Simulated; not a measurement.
# Te2Yb6Rh, PBE: a self-consistent calculation at fixed positions

Program: an electronic-structure code (development build), plane waves with its own PAW datasets. The cell is a known structure type with other elements put in, then strained and with its atoms displaced. It was generated, and needn't be a real material.

## Input

Lengths are in Å, energies in eV and positions fractional. Keys for the starting density, mixing and convergence are left out.

```yaml
crystal:
  lattice:
    - [8.191104, -0.032375, -0.017362]
    - [-4.123589, 7.111592, -0.018992]
    - [-0.008455, -0.01556, 4.029643]
  atoms:
    - { symbol: Te, position: [0.350382, 0.644047, 0.02584] }
    - { symbol: Te, position: [0.680632, 0.324011, 0.98112] }
    - { symbol: Yb, position: [0.588049, 0.994504, 0.46166] }
    - { symbol: Yb, position: [0.371499, 0.364049, 0.509993] }
    - { symbol: Yb, position: [0.006328, 0.676809, 0.505695] }
    - { symbol: Rh, position: [0.001593, 0.000666, 0.479278] }
    - { symbol: Yb, position: [0.249306, 0.002146, 0.045348] }
    - { symbol: Yb, position: [0.771944, 0.759843, 0.983294] }
    - { symbol: Yb, position: [0.975941, 0.225337, 0.092739] }
kpoints:
  mp_grid: { grid: [3, 3, 5], shift: [0.5, 0.0, 0.5] }
magnetization:
  spin_polarized: true
scf:
  occupations: { method: fermi_dirac }
hamiltonian:
  pseudopotentials: { kind: paw }
  xc: pbe
basis:
  ecutwfc: 420
```

## Result

- Free energy: -103138.4302 eV per cell, -11459.8256 eV per atom (its zero depends on the PAW datasets)
- Energy extrapolated to zero smearing: -103138.1693 eV per cell
- Valence electrons: 193
- k-points at the start of the run: 23
- Spin: collinear, with every site's spin moment under 0.01 μB

Electrons near each atom are the smooth valence density's integral over a sphere (radii in Å: Te 1.40, Yb 1.40, Rh 1.40). The spheres may overlap, only waves up to 11 Å⁻¹ are summed, and the values aren't ionic charges.

| Atom | Electrons |
|---|---|
| Te 1 | 14.23 |
| Te 2 | 14.24 |
| Yb 3 | 22.10 |
| Yb 4 | 22.09 |
| Yb 5 | 22.19 |
| Rh 6 | 16.51 |
| Yb 7 | 22.24 |
| Yb 8 | 22.22 |
| Yb 9 | 22.24 |

Long-wave Fourier components of the smooth valence density, as its integral over the cell times exp(-iG·r), in electrons:

| h k l | d, Å | Re | Im |
|---|---|---|---|
| 1 -1 0 | 7.118 | 18.5 | -7.39 |
| 0 1 0 | 7.095 | 25.1 | 2.25 |
| 1 0 0 | 7.070 | 14.2 | -0.85 |
| 1 -2 0 | 4.110 | -21.3 | -0.41 |
| 2 -1 0 | 4.095 | 2.15 | -16.9 |
| 1 1 0 | 4.082 | -2.52 | 12.3 |
| 0 0 1 | 4.029 | 6.61 | -18.7 |
| 2 -2 0 | 3.559 | -2.65 | -1.63 |
| 0 2 0 | 3.547 | -9.28 | -0.98 |
| 2 0 0 | 3.535 | 8.91 | 12.3 |
| 0 1 -1 | 3.516 | 8.25 | 11.3 |
| 1 0 -1 | 3.512 | 8.77 | 15.5 |
| 1 -1 1 | 3.507 | 12.4 | 9.40 |
| 1 -1 -1 | 3.506 | -8.76 | 1.08 |

This state isn't known to be the ground state.
